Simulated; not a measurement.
# Cl4Co2, ωPBEh: a self-consistent calculation at fixed positions

Program: an electronic-structure code (development build), plane waves with its own PAW datasets. The cell is a known structure type with other elements put in, at an estimated volume. It was generated, and needn't be a real material.

## Input

Lengths are in Å, energies in eV and positions fractional. Keys for the starting density, mixing and convergence are left out.

```yaml
crystal:
  lattice:
    - [0.0, 5.22717505, 0.0]
    - [5.22717505, 0.0, 0.0]
    - [2.61358703, 2.61358703, -5.00154818]
  atoms:
    - { symbol: Cl, position: [0.375, 0.375, 0.75] }
    - { symbol: Cl, position: [0.625, 0.125, 0.25] }
    - { symbol: Cl, position: [0.875, 0.875, 0.75] }
    - { symbol: Cl, position: [0.125, 0.625, 0.25] }
    - { symbol: Co, position: [0.0, 0.0, 0.0] }
    - { symbol: Co, position: [0.75, 0.25, 0.5] }
kpoints:
  mp_grid: { grid: [2, 2, 2], shift: [0, 0, 0] }
magnetization:
  spin_polarized: false
scf:
  occupations: { method: fermi_dirac }
hamiltonian:
  pseudopotentials: { kind: paw }
  xc: wpbeh
basis:
  ecutwfc: 420
```

## Result

The hybrid ran on the mesh above. Its free energy and density were then corrected to a 4×4×4 mesh, by adding the change that a PBE run showed between the two meshes.

- Free energy: -14572.8486 eV per cell, -2428.8081 eV per atom (its zero depends on the PAW datasets)
- Valence electrons: 62
- k-points at the start of the run: 4
- Spin: not polarised

Electrons near each atom are the smooth valence density's integral over a sphere (radii in Å: Cl 1.28, Co 1.39). The spheres may overlap, only waves up to 11 Å⁻¹ are summed, and the values aren't ionic charges.

| Atom | Electrons |
|---|---|
| Cl 1 | 6.26 |
| Cl 2 | 6.26 |
| Cl 3 | 6.26 |
| Cl 4 | 6.26 |
| Co 5 | 16.60 |
| Co 6 | 16.60 |

Long-wave Fourier components of the smooth valence density, as the integral over the cell of the density times exp(-iG·r), in electrons:

| h k l | d, Å | Re | Im |
|---|---|---|---|
| 0 1 0 | 4.633 | 14.6 | -14.6 |
| 0 1 1 | 4.633 | 14.6 | 14.6 |
| 1 0 0 | 4.633 | 14.6 | 14.6 |
| 1 0 1 | 4.633 | 14.6 | -14.6 |
| 1 1 0 | 2.973 | 24.9 | 13.8 |
| 1 -1 1 | 2.973 | 24.9 | 13.8 |
| 1 -1 -1 | 2.973 | 24.9 | -13.8 |
| 1 1 2 | 2.973 | 24.9 | -13.8 |
| 0 1 2 | 2.811 | 12.0 | -12.0 |
| 0 1 -1 | 2.811 | 12.0 | 12.0 |
| 1 0 2 | 2.811 | 12.0 | 12.0 |
| 1 0 -1 | 2.811 | 12.0 | -12.0 |
| 0 2 1 | 2.614 | 12.0 | 0.00 |
| 2 0 1 | 2.614 | 12.0 | 0.00 |

This state isn't known to be the ground state. Spin polarisation was switched off, and a magnetic state may lie much lower.
